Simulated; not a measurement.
# NO2AlH4, PBEsol: a self-consistent calculation at fixed positions

Program: an electronic-structure code (development build), plane waves with its own PAW datasets. The system is an isolated atom, molecule or cluster in a periodic box.

## Input

Lengths are in Å, energies in eV and positions fractional. Keys for the starting density, mixing and convergence are left out.

```yaml
crystal:
  lattice:
    - [12.881972, 0.0, 0.0]
    - [0.0, 15.123992, 0.0]
    - [0.0, 0.0, 12.458659]
  atoms:
    - { symbol: "N", position: [0.561583792, 0.655067389, 0.483998903] }
    - { symbol: O, position: [0.605235102, 0.570798553, 0.50060488] }
    - { symbol: O, position: [0.557671412, 0.514582985, 0.440236902] }
    - { symbol: Al, position: [0.478580538, 0.43544085, 0.521770544] }
    - { symbol: H, position: [0.580369123, 0.663756067, 0.408177998] }
    - { symbol: H, position: [0.48836969, 0.645144499, 0.489904854] }
    - { symbol: H, position: [0.394764898, 0.476511505, 0.591822002] }
    - { symbol: H, position: [0.496427585, 0.336243933, 0.50980458] }
kpoints:
  mp_grid: { grid: [1, 1, 1], shift: [0.0, 0.0, 0.0] }
magnetization:
  spin_polarized: false
scf:
  occupations: { method: fermi_dirac }
  lower_state_search: "off"
hamiltonian:
  pseudopotentials: { kind: paw }
  xc: pbesol
basis:
  ecutwfc: 420
```

## Result

- Free energy: -2081.2875 eV per cell, -260.1609 eV per atom (its zero depends on the PAW datasets)
- Energy extrapolated to zero smearing: -2081.2875 eV per cell
- Valence electrons: 24
- k-points at the start of the run: 1
- Spin: not polarised

Electrons near each atom are the smooth valence density's integral over a sphere (radii in Å: N 1.02, O 0.95, Al 1.40, H 0.66). The spheres may overlap, only waves up to 11 Å⁻¹ are summed, and the values aren't ionic charges.

| Atom | Electrons |
|---|---|
| N 1 | 5.59 |
| O 2 | 6.10 |
| O 3 | 6.00 |
| Al 4 | 2.57 |
| H 5 | 1.03 |
| H 6 | 1.09 |
| H 7 | 0.70 |
| H 8 | 0.69 |

Long-wave Fourier components of the smooth valence density, as its integral over the cell times exp(-iG·r), in electrons:

| h k l | d, Å | Re | Im |
|---|---|---|---|
| 0 1 0 | 15.124 | -19.1 | 6.77 |
| 1 0 0 | 12.882 | -20.9 | 7.12 |
| 0 0 1 | 12.459 | -22.5 | -2.21 |
| 1 1 0 | 9.807 | 12.7 | -11.4 |
| 1 -1 0 | 9.807 | 20.4 | 0.05 |
| 0 1 1 | 9.616 | 19.1 | -4.68 |
| 0 1 -1 | 9.616 | 16.6 | -8.34 |
| 1 0 1 | 8.956 | 21.2 | -4.77 |
| 1 0 -1 | 8.956 | 18.0 | -8.97 |
| 1 1 1 | 7.706 | -14.3 | 9.50 |
| 1 1 -1 | 7.706 | -9.29 | 12.5 |
| 1 -1 1 | 7.706 | -19.4 | -2.04 |
| 1 -1 -1 | 7.706 | -18.8 | 2.01 |
| 0 2 0 | 7.562 | 8.82 | -8.88 |

This state isn't known to be the ground state.
